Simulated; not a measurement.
# SbTe4Sr3, r2SCAN: a self-consistent calculation at fixed positions

Program: an electronic-structure code (development build), plane waves with its own PAW datasets. The cell is a known structure type with other elements put in, then strained and with its atoms displaced. It was generated, and needn't be a real material.

## Input

Lengths are in Å, energies in eV and positions fractional. Keys for the starting density, mixing and convergence are left out.

```yaml
crystal:
  lattice:
    - [-4.049416, 4.050416, 4.047363]
    - [4.044816, -4.048347, 4.040692]
    - [4.060461, 4.059391, -4.045293]
  atoms:
    - { symbol: Sb, position: [0.997814, 0.992886, 0.0077] }
    - { symbol: Te, position: [0.376814, 0.385731, 0.39031] }
    - { symbol: Te, position: [0.601411, 0.997961, 0.989473] }
    - { symbol: Te, position: [0.00651, 0.006873, 0.610914] }
    - { symbol: Te, position: [0.016891, 0.637726, 0.003209] }
    - { symbol: Sr, position: [0.004213, 0.506288, 0.502126] }
    - { symbol: Sr, position: [0.496249, 0.012607, 0.485947] }
    - { symbol: Sr, position: [0.494583, 0.495065, 0.011982] }
kpoints:
  mp_grid: { grid: [3, 3, 3], shift: [0.5, 0.5, 0.5] }
magnetization:
  spin_polarized: false
scf:
  occupations: { method: fermi_dirac }
  lower_state_search: "off"
hamiltonian:
  pseudopotentials: { kind: paw }
  xc: r2scan
basis:
  ecutwfc: 500
```

## Result

- Free energy: -45151.2737 eV per cell, -5643.9092 eV per atom (its zero depends on the PAW datasets)
- Energy extrapolated to zero smearing: -45151.2005 eV per cell
- Valence electrons: 109
- k-points at the start of the run: 14
- Spin: not polarised

Electrons near each atom are the smooth valence density's integral over a sphere (radii in Å: Sb 1.40, Te 1.40, Sr 1.40). The spheres may overlap, only waves up to 11 Å⁻¹ are summed, and the values aren't ionic charges.

| Atom | Electrons |
|---|---|
| Sb 1 | 13.29 |
| Te 2 | 14.26 |
| Te 3 | 14.22 |
| Te 4 | 14.21 |
| Te 5 | 14.31 |
| Sr 6 | 8.00 |
| Sr 7 | 8.01 |
| Sr 8 | 7.99 |

Long-wave Fourier components of the smooth valence density, as its integral over the cell times exp(-iG·r), in electrons:

| h k l | d, Å | Re | Im |
|---|---|---|---|
| 0 0 1 | 5.741 | 11.2 | -1.03 |
| 1 0 -1 | 5.728 | 10.9 | 0.04 |
| 1 0 0 | 5.728 | 11.5 | -3.90 |
| 0 1 -1 | 5.725 | 12.5 | 2.98 |
| 1 -1 0 | 5.725 | 11.6 | -1.56 |
| 0 1 0 | 5.722 | 13.2 | 1.01 |
| 1 -1 1 | 4.055 | -7.19 | -2.02 |
| 1 -1 -1 | 4.053 | -6.57 | -0.22 |
| 1 1 -1 | 4.044 | -4.69 | 2.66 |
| 0 1 -2 | 3.312 | 1.56 | 21.7 |
| 1 0 -2 | 3.312 | 1.10 | 23.2 |
| 1 0 1 | 3.312 | -0.57 | 22.0 |
| 0 1 1 | 3.310 | 2.22 | 25.6 |
| 2 -1 0 | 3.307 | 2.41 | -23.6 |

This state isn't known to be the ground state.
